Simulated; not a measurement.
# Ni2S2, PBE with spin-orbit coupling: a self-consistent calculation at fixed positions

Program: an electronic-structure code (development build), plane waves with its own PAW datasets. The cell is a known structure type with other elements put in, at an estimated volume. It was generated, and needn't be a real material.

## Input

Lengths are in Å, energies in eV and positions fractional. Keys for the starting density, mixing and convergence are left out.

```yaml
crystal:
  lattice:
    - [1.608029, 2.785184, 0.0]
    - [-1.608029, 2.785184, 0.0]
    - [0.0, 0.0, 5.570329]
  atoms:
    - { symbol: Ni, position: [0.0, 0.0, 0.0], spin: 1.51, spin_axis: [0.0, 0.0, 1.0] }
    - { symbol: Ni, position: [0.0, 0.0, 0.5], spin: 1.51, spin_axis: [0.77625, 0.0, -0.63043] }
    - { symbol: S, position: [0.3333, 0.3334, 0.25] }
    - { symbol: S, position: [0.6666, 0.6667, 0.75] }
kpoints:
  mp_grid: { grid: [6, 6, 3], shift: [0.0, 0.0, 0.5] }
magnetization:
  noncollinear: true
  spin_orbit: true
scf:
  occupations: { method: fermi_dirac, width: 0.0568 }
hamiltonian:
  pseudopotentials: { kind: paw_fr }
  xc: pbe
basis:
  ecutwfc: 420
```

## Result

The moments were held by a constraint that the input above leaves out: spin_locking {"lock_directions": true}.

- Free energy: -13484.9539 eV per cell, -3371.2385 eV per atom (its zero depends on the PAW datasets)
- Energy extrapolated to zero smearing: -13484.9405 eV per cell
- Valence electrons: 48
- k-points at the start of the run: 108
- Spin: spinor wavefunctions, with every site's spin moment under 0.01 μB

Electrons near each atom are the smooth valence density's integral over a sphere (radii in Å: Ni 1.38, S 1.32). The spheres may overlap, only waves up to 11 Å⁻¹ are summed, and the values aren't ionic charges.

| Atom | Electrons |
|---|---|
| Ni 1 | 18.07 |
| Ni 2 | 18.07 |
| S 3 | 5.57 |
| S 4 | 5.57 |

Long-wave Fourier components of the smooth valence density, as its integral over the cell times exp(-iG·r), in electrons:

| h k l | d, Å | Re | Im |
|---|---|---|---|
| 0 1 0 | 2.785 | 23.9 | 0.00 |
| 1 0 0 | 2.785 | 23.9 | 0.00 |
| 1 1 0 | 2.785 | 23.9 | 0.00 |
| 0 0 2 | 2.785 | 21.7 | 0.00 |
| 0 1 1 | 2.491 | -3.04 | 0.00 |
| 0 1 -1 | 2.491 | 3.04 | 0.00 |
| 1 0 1 | 2.491 | -3.04 | 0.00 |
| 1 0 -1 | 2.491 | 3.04 | 0.00 |
| 1 1 1 | 2.491 | 3.05 | 0.00 |
| 1 1 -1 | 2.491 | -3.05 | 0.00 |
| 0 1 2 | 1.969 | 21.4 | 0.00 |
| 0 1 -2 | 1.969 | 21.4 | 0.00 |
| 1 0 2 | 1.969 | 21.4 | 0.00 |
| 1 0 -2 | 1.969 | 21.4 | 0.00 |
